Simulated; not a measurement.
# Ti3Pt, PBE: a self-consistent calculation at fixed positions

Program: an electronic-structure code (development build), plane waves with its own PAW datasets. The system is an isolated atom, molecule or cluster in a periodic box.

## Input

Lengths are in Å, energies in eV and positions fractional. Keys for the starting density, mixing and convergence are left out.

```yaml
crystal:
  lattice:
    - [9.324301, 0.0, 0.0]
    - [0.0, 12.332588, 0.0]
    - [0.0, 0.0, 12.53354]
  atoms:
    - { symbol: Ti, position: [0.538267287, 0.340818121, 0.528062068] }
    - { symbol: Pt, position: [0.51197042, 0.545328177, 0.507459076] }
    - { symbol: Ti, position: [0.549224152, 0.629338021, 0.335353735] }
    - { symbol: Ti, position: [0.450775848, 0.659181879, 0.664646265] }
kpoints:
  mp_grid: { grid: [1, 1, 1], shift: [0.0, 0.0, 0.0] }
magnetization:
  spin_polarized: false
scf:
  occupations: { method: fermi_dirac }
  lower_state_search: "off"
hamiltonian:
  pseudopotentials: { kind: paw }
  xc: pbe
basis:
  ecutwfc: 420
```

## Result

- Free energy: -20008.2293 eV per cell, -5002.0573 eV per atom (its zero depends on the PAW datasets)
- Energy extrapolated to zero smearing: -20007.7660 eV per cell
- Valence electrons: 54
- k-points at the start of the run: 1
- Spin: not polarised

Electrons near each atom are the smooth valence density's integral over a sphere (radii in Å: Ti 1.40, Pt 1.40). The spheres may overlap, only waves up to 11 Å⁻¹ are summed, and the values aren't ionic charges.

| Atom | Electrons |
|---|---|
| Ti 1 | 10.48 |
| Pt 2 | 16.94 |
| Ti 3 | 10.57 |
| Ti 4 | 10.52 |

Long-wave Fourier components of the smooth valence density, as its integral over the cell times exp(-iG·r), in electrons:

| h k l | d, Å | Re | Im |
|---|---|---|---|
| 0 0 1 | 12.534 | -40.7 | 2.83 |
| 0 1 0 | 12.333 | -37.3 | 13.2 |
| 1 0 0 | 9.324 | -49.1 | 3.93 |
| 0 1 1 | 8.791 | 29.6 | -5.08 |
| 0 1 -1 | 8.791 | 29.0 | -4.18 |
| 1 0 1 | 7.481 | 42.4 | -6.35 |
| 1 0 -1 | 7.481 | 32.3 | -1.15 |
| 1 1 0 | 7.438 | 36.3 | -14.9 |
| 1 -1 0 | 7.438 | 32.0 | 8.82 |
| 1 1 1 | 6.396 | -32.2 | 11.9 |
| 1 1 -1 | 6.396 | -25.6 | 1.95 |
| 1 -1 1 | 6.396 | -27.9 | -5.53 |
| 1 -1 -1 | 6.396 | -22.5 | 2.56 |
| 0 0 2 | 6.267 | 16.1 | -5.00 |

This state isn't known to be the ground state.
